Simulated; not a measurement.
# Br3Ag3PtAl2, r2SCAN: a self-consistent calculation at fixed positions

Program: an electronic-structure code (development build), plane waves with its own PAW datasets. The cell is a stack of two films. It was generated, and needn't be a real material.

## Input

Lengths are in Å, energies in eV and positions fractional. Keys for the starting density, mixing and convergence are left out.

```yaml
crystal:
  lattice:
    - [4.148659, -0.019964, -0.086154]
    - [2.091619, -3.284014, 0.112701]
    - [-0.290527, -0.606577, 13.870766]
  atoms:
    - { symbol: Br, position: [0.699033, 0.8425, 0.173169] }
    - { symbol: Br, position: [0.967902, 0.224, 0.406692] }
    - { symbol: Br, position: [0.328758, 0.564305, 0.646958] }
    - { symbol: Ag, position: [0.985129, 0.210371, 0.059069] }
    - { symbol: Ag, position: [0.309683, 0.592948, 0.29384] }
    - { symbol: Ag, position: [0.663651, 0.871681, 0.522894] }
    - { symbol: Pt, position: [0.514736, 0.587779, 0.839971] }
    - { symbol: Al, position: [0.853916, 0.932397, 0.895488] }
    - { symbol: Al, position: [0.259202, 0.18819, 0.797516] }
kpoints:
  mp_grid: { grid: [5, 6, 2], shift: [0.5, 0.0, 0.0] }
magnetization:
  spin_polarized: false
scf:
  occupations: { method: methfessel_paxton, width: 0.127 }
  lower_state_search: "off"
hamiltonian:
  pseudopotentials: { kind: paw }
  xc: r2scan
basis:
  ecutwfc: 500
```

## Result

- Free energy: -44808.7976 eV per cell, -4978.7553 eV per atom (its zero depends on the PAW datasets)
- Energy extrapolated to zero smearing: -44808.7966 eV per cell
- Valence electrons: 102
- k-points at the start of the run: 32
- Spin: not polarised

Electrons near each atom are the smooth valence density's integral over a sphere (radii in Å: Br 1.40, Ag 1.40, Pt 1.40, Al 1.40). The spheres may overlap, only waves up to 11 Å⁻¹ are summed, and the values aren't ionic charges.

| Atom | Electrons |
|---|---|
| Br 1 | 6.17 |
| Br 2 | 6.20 |
| Br 3 | 6.16 |
| Ag 4 | 17.94 |
| Ag 5 | 17.98 |
| Ag 6 | 17.93 |
| Pt 7 | 17.70 |
| Al 8 | 2.67 |
| Al 9 | 3.22 |

Long-wave Fourier components of the smooth valence density, as its integral over the cell times exp(-iG·r), in electrons:

| h k l | d, Å | Re | Im |
|---|---|---|---|
| 0 0 1 | 13.817 | -0.21 | -7.07 |
| 0 0 2 | 6.909 | 3.86 | 5.45 |
| 0 0 3 | 4.606 | -11.3 | 3.10 |
| 1 1 0 | 3.520 | 12.6 | -9.18 |
| 1 0 0 | 3.479 | -9.60 | 2.28 |
| 0 0 4 | 3.454 | 3.93 | -35.8 |
| 1 0 -1 | 3.443 | 21.0 | 10.2 |
| 1 1 1 | 3.422 | 21.1 | -21.1 |
| 1 1 -1 | 3.401 | 9.76 | -16.5 |
| 1 0 1 | 3.308 | 4.05 | -16.4 |
| 0 1 0 | 3.264 | -8.36 | 10.7 |
| 0 1 1 | 3.244 | -9.81 | -18.2 |
| 1 0 -2 | 3.219 | 5.89 | 36.2 |
| 1 1 2 | 3.154 | -20.4 | 3.81 |

This state isn't known to be the ground state.
